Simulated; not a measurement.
# SmTl3, a composed functional: a self-consistent calculation at fixed positions

Program: an electronic-structure code (development build), plane waves with its own PAW datasets. The cell is a known structure type with other elements put in, at an estimated volume. It was generated, and needn't be a real material.

## Input

Lengths are in Å, energies in eV and positions fractional. Keys for the starting density, mixing and convergence are left out.

```yaml
crystal:
  lattice:
    - [4.774946, 0.0, 0.0]
    - [0.0, 4.774946, 0.0]
    - [0.0, 0.0, 4.774946]
  atoms:
    - { symbol: Sm, position: [0.0, 0.0, 0.0] }
    - { symbol: Tl, position: [0.0, 0.5, 0.5] }
    - { symbol: Tl, position: [0.5, 0.0, 0.5] }
    - { symbol: Tl, position: [0.5, 0.5, 0.0] }
kpoints:
  mp_grid: { grid: [4, 4, 4], shift: [0.5, 0.5, 0.5] }
magnetization:
  spin_polarized: false
scf:
  occupations: { method: methfessel_paxton, width: 0.0855 }
hamiltonian:
  pseudopotentials: { kind: paw }
  xc: { exchange: r2scan, correlation: pbe }
basis:
  ecutwfc: 500
```

## Result

- Free energy: -42623.8156 eV per cell, -10655.9539 eV per atom (its zero depends on the PAW datasets)
- Energy extrapolated to zero smearing: -42623.8120 eV per cell
- Valence electrons: 55
- k-points at the start of the run: 32 (the crystal's symmetry wasn't imposed)
- Spin: not polarised

Electrons near each atom are the smooth valence density's integral over a sphere (radii in Å: Sm 1.40, Tl 1.40). The spheres may overlap, only waves up to 11 Å⁻¹ are summed, and the values aren't ionic charges.

| Atom | Electrons |
|---|---|
| Sm 1 | 13.71 |
| Tl 2 | 11.32 |
| Tl 3 | 11.32 |
| Tl 4 | 11.32 |

Long-wave Fourier components of the smooth valence density, as its integral over the cell times exp(-iG·r), in electrons:

| h k l | d, Å | Re | Im |
|---|---|---|---|
| 0 0 1 | 4.775 | 2.21 | 0.00 |
| 0 1 0 | 4.775 | 2.21 | 0.00 |
| 1 0 0 | 4.775 | 2.21 | 0.00 |
| 0 1 1 | 3.376 | 1.77 | 0.00 |
| 0 1 -1 | 3.376 | 1.77 | 0.00 |
| 1 0 1 | 3.376 | 1.77 | 0.00 |
| 1 0 -1 | 3.376 | 1.77 | 0.00 |
| 1 1 0 | 3.376 | 1.77 | 0.00 |
| 1 -1 0 | 3.376 | 1.77 | 0.00 |
| 1 1 1 | 2.757 | 26.7 | 0.00 |
| 1 1 -1 | 2.757 | 26.7 | 0.00 |
| 1 -1 1 | 2.757 | 26.7 | 0.00 |
| 1 -1 -1 | 2.757 | 26.7 | 0.00 |
| 0 0 2 | 2.388 | 22.2 | 0.00 |

This state isn't known to be the ground state.
